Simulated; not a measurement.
# Cl12Ru4, r2SCAN: a self-consistent calculation at fixed positions

Program: an electronic-structure code (development build), plane waves with its own PAW datasets. The cell matches entry 1535287 of the Crystallography Open Database, at 1.032 times its volume per atom.

## Input

Lengths are in Å, energies in eV and positions fractional. Keys for the starting density, mixing and convergence are left out.

```yaml
crystal:
  lattice:
    - [10.68571915, 0.0, 0.0]
    - [0.0, 5.6924085, 0.0]
    - [0.0, 0.0, 6.16941976]
  atoms:
    - { symbol: Cl, position: [0.599, 0.25, 0.595] }
    - { symbol: Cl, position: [0.901, 0.25, 0.595] }
    - { symbol: Cl, position: [0.099, 0.75, 0.405] }
    - { symbol: Cl, position: [0.401, 0.75, 0.405] }
    - { symbol: Ru, position: [0.25, 0.01634, 0.2555] }
    - { symbol: Ru, position: [0.25, 0.48366, 0.2555] }
    - { symbol: Ru, position: [0.75, 0.98366, 0.7445] }
    - { symbol: Ru, position: [0.75, 0.51634, 0.7445] }
    - { symbol: Cl, position: [0.4079, 0.25, 0.0988] }
    - { symbol: Cl, position: [0.0921, 0.25, 0.0988] }
    - { symbol: Cl, position: [0.9079, 0.75, 0.9012] }
    - { symbol: Cl, position: [0.5921, 0.75, 0.9012] }
    - { symbol: Cl, position: [0.25, 0.25, 0.5688] }
    - { symbol: Cl, position: [0.75, 0.75, 0.4312] }
    - { symbol: Cl, position: [0.25, 0.75, 0.9536] }
    - { symbol: Cl, position: [0.75, 0.25, 0.0464] }
kpoints:
  mp_grid: { grid: [2, 3, 3], shift: [0.5, 0.0, 0.5] }
magnetization:
  spin_polarized: false
scf:
  occupations: { method: gaussian, width: 0.0134 }
  lower_state_search: "off"
hamiltonian:
  pseudopotentials: { kind: paw }
  xc: r2scan
basis:
  ecutwfc: 500
```

## Result

- Free energy: -36577.1171 eV per cell, -2286.0698 eV per atom (its zero depends on the PAW datasets)
- Energy extrapolated to zero smearing: -36577.1171 eV per cell
- Valence electrons: 148
- k-points at the start of the run: 4
- Spin: not polarised

Electrons near each atom are the smooth valence density's integral over a sphere (radii in Å: Cl 1.28, Ru 1.40). The spheres may overlap, only waves up to 11 Å⁻¹ are summed, and the values aren't ionic charges.

| Atom | Electrons |
|---|---|
| Cl 1 | 6.24 |
| Cl 2 | 6.24 |
| Cl 3 | 6.24 |
| Cl 4 | 6.24 |
| Ru 5 | 15.22 |
| Ru 6 | 15.22 |
| Ru 7 | 15.22 |
| Ru 8 | 15.22 |
| Cl 9 | 6.26 |
| Cl 10 | 6.26 |
| Cl 11 | 6.26 |
| Cl 12 | 6.26 |
| Cl 13 | 6.27 |
| Cl 14 | 6.27 |
| Cl 15 | 6.24 |
| Cl 16 | 6.24 |

Long-wave Fourier components of the smooth valence density, as the integral over the cell of the density times exp(-iG·r), in electrons:

| h k l | d, Å | Re | Im |
|---|---|---|---|
| 0 0 1 | 6.169 | -1.67 | 0.00 |
| 1 0 1 | 5.343 | -59.6 | 0.00 |
| 1 0 -1 | 5.343 | 59.6 | 0.00 |
| 2 0 0 | 5.343 | -59.3 | 0.00 |
| 1 1 0 | 5.024 | -4.57 | 0.00 |
| 1 -1 0 | 5.024 | 4.57 | 0.00 |
| 0 1 1 | 4.184 | -4.09 | 0.00 |
| 0 1 -1 | 4.184 | 4.09 | 0.00 |
| 2 0 1 | 4.039 | 2.28 | 0.00 |
| 2 0 -1 | 4.039 | 2.28 | 0.00 |
| 1 1 1 | 3.896 | 0.28 | 0.00 |
| 1 1 -1 | 3.896 | 0.28 | 0.00 |
| 1 -1 1 | 3.896 | -0.28 | 0.00 |
| 1 -1 -1 | 3.896 | -0.28 | 0.00 |

This state isn't known to be the ground state.
